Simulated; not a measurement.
# Cd4P6Pt2, BLYP: a self-consistent calculation at fixed positions

Program: an electronic-structure code (development build), plane waves with its own PAW datasets. The cell is a known structure type with other elements put in, at an estimated volume. It was generated, and needn't be a real material.

## Input

Lengths are in Å, energies in eV and positions fractional. Keys for the starting density, mixing and convergence are left out.

```yaml
crystal:
  lattice:
    - [3.819283, 4.324783, 0.0]
    - [3.819283, -4.324783, 0.0]
    - [1.185483, 0.0, -6.863246]
  atoms:
    - { symbol: Cd, position: [0.141, 0.859, 0.0] }
    - { symbol: Cd, position: [0.859, 0.141, 0.5] }
    - { symbol: Cd, position: [0.645, 0.355, 0.931] }
    - { symbol: Cd, position: [0.355, 0.645, 0.431] }
    - { symbol: P, position: [0.19, 0.104, 0.676] }
    - { symbol: P, position: [0.104, 0.19, 0.176] }
    - { symbol: P, position: [0.032, 0.452, 0.96] }
    - { symbol: P, position: [0.452, 0.032, 0.46] }
    - { symbol: P, position: [0.432, 0.344, 0.239] }
    - { symbol: P, position: [0.344, 0.432, 0.739] }
    - { symbol: Pt, position: [0.614, 0.866, 0.94] }
    - { symbol: Pt, position: [0.866, 0.614, 0.44] }
kpoints:
  mp_grid: { grid: [3, 3, 3], shift: [0.5, 0.5, 0.5] }
magnetization:
  spin_polarized: false
scf:
  occupations: { method: gaussian, width: 0.1514 }
  lower_state_search: "off"
hamiltonian:
  pseudopotentials: { kind: paw }
  xc: blyp
basis:
  ecutwfc: 420
```

## Result

- Free energy: -62730.8298 eV per cell, -5227.5692 eV per atom (its zero depends on the PAW datasets)
- Energy extrapolated to zero smearing: -62730.7992 eV per cell
- Valence electrons: 146
- k-points at the start of the run: 10
- Spin: not polarised

Electrons near each atom are the smooth valence density's integral over a sphere (radii in Å: Cd 1.40, P 1.39, Pt 1.40). The spheres may overlap, only waves up to 11 Å⁻¹ are summed, and the values aren't ionic charges.

| Atom | Electrons |
|---|---|
| Cd 1 | 19.03 |
| Cd 2 | 19.03 |
| Cd 3 | 19.20 |
| Cd 4 | 19.20 |
| P 5 | 5.07 |
| P 6 | 5.07 |
| P 7 | 5.05 |
| P 8 | 5.05 |
| P 9 | 5.05 |
| P 10 | 5.05 |
| Pt 11 | 16.83 |
| Pt 12 | 16.83 |

Long-wave Fourier components of the smooth valence density, as its integral over the cell times exp(-iG·r), in electrons:

| h k l | d, Å | Re | Im |
|---|---|---|---|
| 0 1 0 | 5.678 | -1.71 | 9.60 |
| 1 0 0 | 5.678 | -1.71 | 9.60 |
| 0 1 1 | 4.680 | 21.0 | 8.40 |
| 1 0 1 | 4.680 | -21.0 | -8.40 |
| 1 -1 0 | 4.325 | -9.90 | 0.00 |
| 0 1 -1 | 4.123 | 4.11 | -3.68 |
| 1 0 -1 | 4.123 | -4.11 | 3.68 |
| 1 1 0 | 3.764 | 29.5 | -3.66 |
| 1 -1 1 | 3.659 | 1.96 | -29.0 |
| 1 -1 -1 | 3.659 | -1.96 | -29.0 |
| 0 0 2 | 3.432 | 62.6 | 36.8 |
| 0 1 2 | 3.120 | -5.79 | -0.09 |
| 1 0 2 | 3.120 | -5.79 | -0.09 |
| 0 2 0 | 2.839 | -8.83 | 0.35 |

This state isn't known to be the ground state.
